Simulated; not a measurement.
# O2Ni2, HSE06: a self-consistent calculation at fixed positions

Program: an electronic-structure code (development build), plane waves with its own PAW datasets. The cell is a known structure type with other elements put in, at an estimated volume. It was generated, and needn't be a real material.

## Input

Lengths are in Å, energies in eV and positions fractional. Keys for the starting density, mixing and convergence are left out.

```yaml
crystal:
  lattice:
    - [2.879865, 0.0, 0.0]
    - [0.0, 2.879865, 0.0]
    - [0.0, 0.0, 5.063604]
  atoms:
    - { symbol: O, position: [0.0, 0.0, 0.25] }
    - { symbol: O, position: [0.0, 0.0, 0.75] }
    - { symbol: Ni, position: [0.5, 0.0, 0.0], spin: 2.0 }
    - { symbol: Ni, position: [0.0, 0.5, 0.5], spin: 2.0 }
kpoints:
  mp_grid: { grid: [6, 6, 4], shift: [0, 0, 0] }
magnetization:
  spin_polarized: true
scf:
  occupations: { method: fermi_dirac }
hamiltonian:
  pseudopotentials: { kind: paw }
  xc: hse06
basis:
  ecutwfc: 420
```

## Result

- Free energy: -12809.6518 eV per cell, -3202.4129 eV per atom (its zero depends on the PAW datasets)
- Energy extrapolated to zero smearing: -12809.6518 eV per cell
- Valence electrons: 48
- k-points at the start of the run: 30
- Spin: collinear, with every site's spin moment under 0.01 μB

Electrons near each atom are the smooth valence density's integral over a sphere (radii in Å: O 0.95, Ni 1.38). The spheres may overlap, only waves up to 11 Å⁻¹ are summed, and the values aren't ionic charges.

| Atom | Electrons |
|---|---|
| O 1 | 5.77 |
| O 2 | 5.77 |
| Ni 3 | 18.20 |
| Ni 4 | 18.20 |

Long-wave Fourier components of the smooth valence density, as its integral over the cell times exp(-iG·r), in electrons:

| h k l | d, Å | Re | Im |
|---|---|---|---|
| 0 1 0 | 2.880 | 8.62 | 0.00 |
| 1 0 0 | 2.880 | 8.62 | 0.00 |
| 0 0 2 | 2.532 | 16.9 | 0.00 |
| 0 1 1 | 2.503 | 24.6 | 0.00 |
| 0 1 -1 | 2.503 | 24.6 | 0.00 |
| 1 0 1 | 2.503 | -24.6 | 0.00 |
| 1 0 -1 | 2.503 | -24.6 | 0.00 |
| 1 1 0 | 2.036 | -15.1 | 0.00 |
| 1 -1 0 | 2.036 | -15.1 | 0.00 |
| 0 1 2 | 1.901 | -5.67 | 0.00 |
| 0 1 -2 | 1.901 | -5.67 | 0.00 |
| 1 0 2 | 1.901 | -5.67 | 0.00 |
| 1 0 -2 | 1.901 | -5.67 | 0.00 |
| 1 1 2 | 1.587 | -20.8 | 0.00 |

This state isn't known to be the ground state.
